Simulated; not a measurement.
# CdAgF3, a composed functional: a self-consistent calculation at fixed positions

Program: an electronic-structure code (development build), plane waves with its own PAW datasets. The cell is a known structure type with other elements put in, then strained and with its atoms displaced. It was generated, and needn't be a real material.

## Input

Lengths are in Å, energies in eV and positions fractional. Keys for the starting density, mixing and convergence are left out.

```yaml
crystal:
  lattice:
    - [4.007709, 0.021391, -0.014778]
    - [0.021391, 4.01096, 0.002008]
    - [-0.014778, 0.002008, 4.001211]
  atoms:
    - { symbol: Cd, position: [0.484744, 0.501152, 0.470992] }
    - { symbol: Ag, position: [0.015922, 0.040611, 0.995039] }
    - { symbol: F, position: [0.4996, 0.506507, 0.976757] }
    - { symbol: F, position: [0.978459, 0.512009, 0.531151] }
    - { symbol: F, position: [0.488848, 0.992082, 0.494022] }
kpoints:
  mp_grid: { grid: [5, 5, 5], shift: [0.5, 0.5, 0.5] }
magnetization:
  spin_polarized: false
scf:
  occupations: { method: fermi_dirac }
  lower_state_search: "off"
hamiltonian:
  pseudopotentials: { kind: paw }
  xc: { exchange: r2scan, correlation: pbesol }
basis:
  ecutwfc: 500
```

## Result

- Free energy: -18322.5526 eV per cell, -3664.5105 eV per atom (its zero depends on the PAW datasets)
- Energy extrapolated to zero smearing: -18322.5524 eV per cell
- Valence electrons: 60
- k-points at the start of the run: 63
- Spin: not polarised

Electrons near each atom are the smooth valence density's integral over a sphere (radii in Å: Cd 1.40, Ag 1.40, F 0.96). The spheres may overlap, only waves up to 11 Å⁻¹ are summed, and the values aren't ionic charges.

| Atom | Electrons |
|---|---|
| Cd 1 | 19.56 |
| Ag 2 | 17.69 |
| F 3 | 6.83 |
| F 4 | 6.82 |
| F 5 | 6.83 |

Long-wave Fourier components of the smooth valence density, as its integral over the cell times exp(-iG·r), in electrons:

| h k l | d, Å | Re | Im |
|---|---|---|---|
| 0 1 0 | 4.011 | -7.50 | -2.62 |
| 1 0 0 | 4.008 | -7.07 | -2.61 |
| 0 0 1 | 4.001 | -6.72 | -0.50 |
| 1 1 0 | 2.850 | 19.2 | -4.27 |
| 1 0 -1 | 2.842 | 20.1 | -3.53 |
| 0 1 1 | 2.834 | 19.2 | -2.90 |
| 0 1 -1 | 2.831 | 19.2 | -4.32 |
| 1 0 1 | 2.821 | 19.3 | 2.84 |
| 1 -1 0 | 2.820 | 19.7 | 2.21 |
| 1 1 -1 | 2.326 | 12.2 | -2.12 |
| 1 1 1 | 2.317 | 12.8 | -5.63 |
| 1 -1 -1 | 2.311 | 12.6 | 3.42 |
| 1 -1 1 | 2.299 | 13.2 | -0.02 |
| 0 2 0 | 2.005 | 29.0 | -4.85 |

This state isn't known to be the ground state.
